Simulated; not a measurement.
# Am2Cl2O2, PBE +U: a self-consistent calculation at fixed positions

Program: an electronic-structure code (development build), plane waves with its own PAW datasets. The cell is a known structure type with other elements put in, at an estimated volume. It was generated, and needn't be a real material.

## Input

Lengths are in Å, energies in eV and positions fractional. Keys for the starting density, mixing and convergence are left out.

```yaml
crystal:
  lattice:
    - [3.872981, 0.0, 0.0]
    - [0.0, 3.872981, 0.0]
    - [0.0, 0.0, 7.434723]
  atoms:
    - { symbol: Am, position: [0.0, 0.5, 0.1789], spin: 6.0 }
    - { symbol: Am, position: [0.5, 0.0, 0.8211], spin: 6.0 }
    - { symbol: Cl, position: [0.0, 0.5, 0.6183] }
    - { symbol: Cl, position: [0.5, 0.0, 0.3817] }
    - { symbol: O, position: [0.0, 0.0, 0.0] }
    - { symbol: O, position: [0.5, 0.5, 0.0] }
kpoints:
  mp_grid: { grid: [5, 5, 3], shift: [0.5, 0.5, 0.0] }
magnetization:
  spin_polarized: true
scf:
  occupations: { method: fermi_dirac }
hamiltonian:
  pseudopotentials: { kind: paw }
  xc: pbe
  hubbard:
    projectors: all-electron-ortho-atomic
    sites: [{ species: Am, l: f, u_eff: 2.33 }]
    double_counting: amf
basis:
  ecutwfc: 420
```

## Result

- Free energy: -34535.9627 eV per cell, -5755.9938 eV per atom (its zero depends on the PAW datasets)
- Energy extrapolated to zero smearing: -34535.9626 eV per cell
- Valence electrons: 60
- k-points at the start of the run: 38 (the crystal's symmetry wasn't imposed)
- Spin: collinear, with every site's spin moment under 0.01 μB

Electrons near each atom are the smooth valence density's integral over a sphere (radii in Å: Am 1.40, Cl 1.28, O 0.95). The spheres may overlap, only waves up to 11 Å⁻¹ are summed, and the values aren't ionic charges.

| Atom | Electrons |
|---|---|
| Am 1 | 14.31 |
| Am 2 | 14.31 |
| Cl 3 | 6.24 |
| Cl 4 | 6.24 |
| O 5 | 5.71 |
| O 6 | 5.71 |

Long-wave Fourier components of the smooth valence density, as the integral over the cell of the density times exp(-iG·r), in electrons:

| h k l | d, Å | Re | Im |
|---|---|---|---|
| 0 0 1 | 7.435 | 15.1 | 0.00 |
| 0 0 2 | 3.717 | -2.21 | 0.00 |
| 0 1 1 | 3.435 | 0.00 | 12.1 |
| 0 1 -1 | 3.435 | 0.00 | -12.1 |
| 1 0 1 | 3.435 | 0.00 | -12.1 |
| 1 0 -1 | 3.435 | 0.00 | 12.1 |
| 1 1 0 | 2.739 | -13.1 | 0.00 |
| 1 -1 0 | 2.739 | -13.1 | 0.00 |
| 0 1 2 | 2.682 | 0.00 | 17.6 |
| 0 1 -2 | 2.682 | 0.00 | -17.6 |
| 1 0 2 | 2.682 | 0.00 | -17.6 |
| 1 0 -2 | 2.682 | 0.00 | 17.6 |
| 1 1 1 | 2.570 | 5.95 | 0.00 |
| 1 1 -1 | 2.570 | 5.95 | 0.00 |

This state isn't known to be the ground state. An open f shell has many self-consistent states, and a run often ends in a higher one.
